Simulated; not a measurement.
# Pt4Dy4In4, a composed functional: a self-consistent calculation at fixed positions

Program: an electronic-structure code (development build), plane waves with its own PAW datasets. The cell is a known structure type with other elements put in, at an estimated volume. It was generated, and needn't be a real material.

## Input

Lengths are in Å, energies in eV and positions fractional. Keys for the starting density, mixing and convergence are left out.

```yaml
crystal:
  lattice:
    - [7.489095, 0.0, 0.0]
    - [0.0, 4.617156, 0.0]
    - [0.0, 0.0, 7.974736]
  atoms:
    - { symbol: Pt, position: [0.7073, 0.25, 0.5897] }
    - { symbol: Pt, position: [0.7927, 0.75, 0.0897] }
    - { symbol: Pt, position: [0.2073, 0.25, 0.9103] }
    - { symbol: Pt, position: [0.2927, 0.75, 0.4103] }
    - { symbol: Dy, position: [0.4948, 0.25, 0.1921] }
    - { symbol: Dy, position: [0.0052, 0.75, 0.6921] }
    - { symbol: Dy, position: [0.9948, 0.25, 0.3079] }
    - { symbol: Dy, position: [0.5052, 0.75, 0.8079] }
    - { symbol: In, position: [0.8219, 0.25, 0.9212] }
    - { symbol: In, position: [0.6781, 0.75, 0.4212] }
    - { symbol: In, position: [0.3219, 0.25, 0.5788] }
    - { symbol: In, position: [0.1781, 0.75, 0.0788] }
kpoints:
  mp_grid: { grid: [3, 4, 3], shift: [0.5, 0.0, 0.0] }
magnetization:
  spin_polarized: false
scf:
  occupations: { method: fermi_dirac }
  lower_state_search: "off"
hamiltonian:
  pseudopotentials: { kind: paw }
  xc: { exchange: { rpw86: 0.87, b88: 0.13 }, correlation: pbesol }
basis:
  ecutwfc: 420
```

## Result

- Free energy: -115767.0578 eV per cell, -9647.2548 eV per atom (its zero depends on the PAW datasets)
- Energy extrapolated to zero smearing: -115765.5793 eV per cell
- Valence electrons: 204
- k-points at the start of the run: 12
- Spin: not polarised

Electrons near each atom are the smooth valence density's integral over a sphere (radii in Å: Pt 1.40, Dy 1.40, In 1.40). The spheres may overlap, only waves up to 11 Å⁻¹ are summed, and the values aren't ionic charges.

| Atom | Electrons |
|---|---|
| Pt 1 | 17.02 |
| Pt 2 | 17.02 |
| Pt 3 | 17.02 |
| Pt 4 | 17.02 |
| Dy 5 | 17.86 |
| Dy 6 | 17.86 |
| Dy 7 | 17.86 |
| Dy 8 | 17.86 |
| In 9 | 11.67 |
| In 10 | 11.67 |
| In 11 | 11.67 |
| In 12 | 11.67 |

Long-wave Fourier components of the smooth valence density, as the integral over the cell of the density times exp(-iG·r), in electrons:

| h k l | d, Å | Re | Im |
|---|---|---|---|
| 1 0 1 | 5.459 | 6.29 | 0.00 |
| 1 0 -1 | 5.459 | 6.29 | 0.00 |
| 0 1 1 | 3.996 | -9.52 | 0.00 |
| 0 1 -1 | 3.996 | 9.52 | 0.00 |
| 0 0 2 | 3.987 | -1.26 | 0.00 |
| 2 0 0 | 3.744 | -9.02 | 0.00 |
| 1 1 1 | 3.525 | -14.0 | 0.00 |
| 1 1 -1 | 3.525 | -14.0 | 0.00 |
| 1 -1 1 | 3.525 | 14.0 | 0.00 |
| 1 -1 -1 | 3.525 | 14.0 | 0.00 |
| 1 0 2 | 3.520 | 16.2 | 0.00 |
| 1 0 -2 | 3.520 | -16.2 | 0.00 |
| 2 0 1 | 3.389 | 4.01 | 0.00 |
| 2 0 -1 | 3.389 | -4.01 | 0.00 |

This state isn't known to be the ground state. Spin polarisation was switched off, and a magnetic state may lie much lower.
